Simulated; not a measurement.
# Fe4Cl4O4, r2SCAN: a self-consistent calculation at fixed positions

Program: an electronic-structure code (development build), plane waves with its own PAW datasets. The cell matches entry 2106381 of the Crystallography Open Database, at 1.044 times its volume per atom.

## Input

Lengths are in Å, energies in eV and positions fractional. Keys for the starting density, mixing and convergence are left out.

```yaml
crystal:
  lattice:
    - [3.83486337, 8.03190827, 0.0]
    - [0.0, 8.03190827, 3.34992562]
    - [3.83486337, 0.0, 3.34992562]
  atoms:
    - { symbol: Fe, position: [0.30784, 0.80784, 0.94216], spin: 4.0 }
    - { symbol: Fe, position: [0.80784, 0.30784, 0.44216], spin: 4.0 }
    - { symbol: Fe, position: [0.19216, 0.69216, 0.55784], spin: 4.0 }
    - { symbol: Fe, position: [0.69216, 0.19216, 0.05784], spin: 4.0 }
    - { symbol: Cl, position: [0.165015, 0.165015, 0.084985] }
    - { symbol: Cl, position: [0.665015, 0.665015, 0.584985] }
    - { symbol: Cl, position: [0.334985, 0.334985, 0.415015] }
    - { symbol: Cl, position: [0.834985, 0.834985, 0.915015] }
    - { symbol: O, position: [0.47584, 0.47584, 0.77416] }
    - { symbol: O, position: [0.97584, 0.97584, 0.27416] }
    - { symbol: O, position: [0.02416, 0.02416, 0.72584] }
    - { symbol: O, position: [0.52416, 0.52416, 0.22584] }
kpoints:
  mp_grid: { grid: [4, 4, 4], shift: [0.5, 0.5, 0.0] }
magnetization:
  spin_polarized: true
scf:
  occupations: { method: fermi_dirac }
hamiltonian:
  pseudopotentials: { kind: paw }
  xc: r2scan
basis:
  ecutwfc: 500
```

## Result

- Free energy: -24558.4793 eV per cell, -2046.5399 eV per atom (its zero depends on the PAW datasets)
- Energy extrapolated to zero smearing: -24558.4787 eV per cell
- Valence electrons: 116
- k-points at the start of the run: 32 (the crystal's symmetry wasn't imposed)
- Spin: collinear
- Total spin moment of the cell: about 0.0 μB

Electrons near each atom are the smooth valence density's integral over a sphere (radii in Å: Fe 1.40, Cl 1.28, O 0.95). The spheres may overlap, only waves up to 11 Å⁻¹ are summed, and the values aren't ionic charges. The spin moments are the program's own, from other spheres that don't overlap.

| Atom | Electrons | Spin moment, μB |
|---|---|---|
| Fe 1 | 15.42 | 3.80 |
| Fe 2 | 15.42 | -3.80 |
| Fe 3 | 15.42 | -3.80 |
| Fe 4 | 15.42 | 3.80 |
| Cl 5 | 6.23 | 0.00 |
| Cl 6 | 6.23 | 0.00 |
| Cl 7 | 6.23 | 0.00 |
| Cl 8 | 6.23 | 0.00 |
| O 9 | 5.72 | 0.00 |
| O 10 | 5.72 | 0.00 |
| O 11 | 5.72 | 0.00 |
| O 12 | 5.72 | 0.00 |

Long-wave Fourier components of the smooth valence density, as its integral over the cell times exp(-iG·r), in electrons:

| h k l | d, Å | Re | Im |
|---|---|---|---|
| 1 1 0 | 8.032 | 54.4 | 0.00 |
| 2 2 0 | 4.016 | 12.5 | 0.00 |
| 0 1 -1 | 3.461 | 40.5 | 0.00 |
| 2 1 1 | 3.461 | -40.5 | 0.00 |
| 1 0 -1 | 3.092 | -22.6 | 0.00 |
| 1 2 1 | 3.092 | 22.6 | 0.00 |
| 1 2 -1 | 2.773 | 22.4 | 0.00 |
| 3 2 1 | 2.773 | -22.4 | 0.00 |
| 3 3 0 | 2.677 | -2.10 | 0.00 |
| 2 3 1 | 2.572 | 58.7 | 0.00 |
| 2 1 -1 | 2.572 | -58.7 | 0.00 |
| 1 -1 0 | 2.523 | -14.0 | 0.00 |
| 1 1 2 | 2.523 | 14.0 | 0.00 |
| 0 2 0 | 2.407 | -19.1 | 0.00 |

This state isn't known to be the ground state.
